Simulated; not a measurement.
# Co6Cr3Ga3, PBE: a self-consistent calculation at fixed positions

Program: an electronic-structure code (development build), plane waves with its own PAW datasets. The cell is a slab in vacuum. It was generated, and needn't be a real material.

## Input

Lengths are in Å, energies in eV and positions fractional. Keys for the starting density, mixing and convergence are left out.

```yaml
crystal:
  lattice:
    - [4.039172, 0.0, 0.0]
    - [-2.166981, 3.453993, 0.0]
    - [0.0, 0.0, 20.167544]
  atoms:
    - { symbol: Co, position: [0.596997, 0.355776, 0.05888] }
    - { symbol: Co, position: [0.229915, 0.660766, 0.224033] }
    - { symbol: Co, position: [0.85259, 0.953213, 0.385357] }
    - { symbol: Co, position: [0.913574, 0.002951, 0.141994] }
    - { symbol: Co, position: [0.53751, 0.311559, 0.302828] }
    - { symbol: Co, position: [0.161687, 0.603268, 0.464767] }
    - { symbol: Cr, position: [0.948511, 0.038597, 0.019564] }
    - { symbol: Cr, position: [0.553878, 0.32819, 0.181728] }
    - { symbol: Cr, position: [0.188301, 0.627827, 0.345778] }
    - { symbol: Ga, position: [0.264035, 0.692377, 0.098543] }
    - { symbol: Ga, position: [0.873608, 0.975618, 0.263991] }
    - { symbol: Ga, position: [0.49386, 0.273853, 0.425151] }
kpoints:
  mp_grid: { grid: [5, 5, 1], shift: [0.0, 0.0, 0.0] }
magnetization:
  spin_polarized: false
scf:
  occupations: { method: fermi_dirac }
  lower_state_search: "off"
hamiltonian:
  pseudopotentials: { kind: paw }
  xc: pbe
basis:
  ecutwfc: 420
```

## Result

- Free energy: -52234.6424 eV per cell, -4352.8869 eV per atom (its zero depends on the PAW datasets)
- Energy extrapolated to zero smearing: -52234.2325 eV per cell
- Valence electrons: 183
- k-points at the start of the run: 13
- Spin: not polarised

Electrons near each atom are the smooth valence density's integral over a sphere (radii in Å: Co 1.39, Cr 1.40, Ga 1.40). The spheres may overlap, only waves up to 11 Å⁻¹ are summed, and the values aren't ionic charges.

| Atom | Electrons |
|---|---|
| Co 1 | 16.89 |
| Co 2 | 17.03 |
| Co 3 | 16.92 |
| Co 4 | 17.02 |
| Co 5 | 17.05 |
| Co 6 | 16.42 |
| Cr 7 | 13.14 |
| Cr 8 | 13.69 |
| Cr 9 | 13.69 |
| Ga 10 | 12.49 |
| Ga 11 | 12.63 |
| Ga 12 | 12.44 |

Long-wave Fourier components of the smooth valence density, as its integral over the cell times exp(-iG·r), in electrons:

| h k l | d, Å | Re | Im |
|---|---|---|---|
| 0 0 1 | 20.168 | 3.96 | -119 |
| 0 0 2 | 10.084 | -4.33 | 0.63 |
| 0 0 3 | 6.723 | 4.96 | -37.5 |
| 0 0 4 | 5.042 | -3.62 | -0.64 |
| 0 0 5 | 4.034 | 4.44 | -21.8 |
| 1 -1 0 | 3.551 | 1.83 | -1.62 |
| 1 -1 1 | 3.497 | 12.9 | -4.58 |
| 1 -1 -1 | 3.497 | 15.6 | -1.34 |
| 0 1 0 | 3.454 | -2.22 | -3.07 |
| 1 0 0 | 3.421 | 4.21 | -2.11 |
| 0 1 1 | 3.404 | 10.9 | -9.03 |
| 0 1 -1 | 3.404 | 11.3 | -9.55 |
| 1 0 1 | 3.373 | -1.44 | 14.2 |
| 1 0 -1 | 3.373 | -0.23 | 11.7 |

This state isn't known to be the ground state.
